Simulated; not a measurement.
# Rb2F5Ge, PBE: a self-consistent calculation at fixed positions

Program: an electronic-structure code (development build), plane waves with its own PAW datasets. The cell is a crystal's, with a point defect. It was generated, and needn't be a real material.

## Input

Lengths are in Å, energies in eV and positions fractional. Keys for the starting density, mixing and convergence are left out.

```yaml
crystal:
  lattice:
    - [5.930383, 0.06062, -0.037365]
    - [-2.912693, 4.926568, 0.132969]
    - [-0.030752, 0.108612, 4.846012]
  atoms:
    - { symbol: Rb, position: [0.319252, 0.681993, 0.667181] }
    - { symbol: Rb, position: [0.679215, 0.339803, 0.29386] }
    - { symbol: F, position: [0.156888, 0.846188, 0.227039] }
    - { symbol: F, position: [0.109418, 0.265555, 0.228108] }
    - { symbol: F, position: [0.84546, 0.151885, 0.803599] }
    - { symbol: F, position: [0.324211, 0.177126, 0.780449] }
    - { symbol: F, position: [0.859071, 0.701388, 0.800622] }
    - { symbol: Ge, position: [0.98436, 0.983976, 0.051921] }
kpoints:
  mp_grid: { grid: [4, 4, 4], shift: [0.0, 0.0, 0.5] }
magnetization:
  spin_polarized: false
scf:
  occupations: { method: fermi_dirac }
  lower_state_search: "off"
hamiltonian:
  pseudopotentials: { kind: paw }
  xc: pbe
basis:
  ecutwfc: 420
```

## Result

- Free energy: -14876.1805 eV per cell, -1859.5226 eV per atom (its zero depends on the PAW datasets)
- Energy extrapolated to zero smearing: -14876.1301 eV per cell
- Valence electrons: 67
- k-points at the start of the run: 32
- Spin: not polarised

Electrons near each atom are the smooth valence density's integral over a sphere (radii in Å: Rb 1.40, F 0.96, Ge 1.40). The spheres may overlap, only waves up to 11 Å⁻¹ are summed, and the values aren't ionic charges.

| Atom | Electrons |
|---|---|
| Rb 1 | 7.46 |
| Rb 2 | 7.47 |
| F 3 | 6.77 |
| F 4 | 6.81 |
| F 5 | 6.69 |
| F 6 | 6.67 |
| F 7 | 6.69 |
| Ge 8 | 14.51 |

Long-wave Fourier components of the smooth valence density, as its integral over the cell times exp(-iG·r), in electrons:

| h k l | d, Å | Re | Im |
|---|---|---|---|
| 1 0 0 | 5.136 | 19.6 | -3.78 |
| 1 -1 0 | 5.040 | 10.4 | -5.83 |
| 0 1 0 | 4.952 | 13.2 | -4.50 |
| 0 0 1 | 4.842 | 13.2 | 1.68 |
| 1 -1 -1 | 3.554 | 17.1 | -1.50 |
| 1 0 1 | 3.544 | 10.5 | -3.85 |
| 0 1 1 | 3.544 | 8.62 | -2.21 |
| 1 0 -1 | 3.502 | 17.7 | 9.64 |
| 1 -1 1 | 3.433 | 9.29 | -1.44 |
| 0 1 -1 | 3.386 | 16.5 | 0.12 |
| 2 -1 0 | 2.965 | 12.0 | 1.90 |
| 1 1 0 | 2.911 | 13.6 | -0.33 |
| 1 -2 0 | 2.859 | 1.90 | 2.41 |
| 2 0 0 | 2.568 | -2.53 | 5.84 |

This state isn't known to be the ground state.
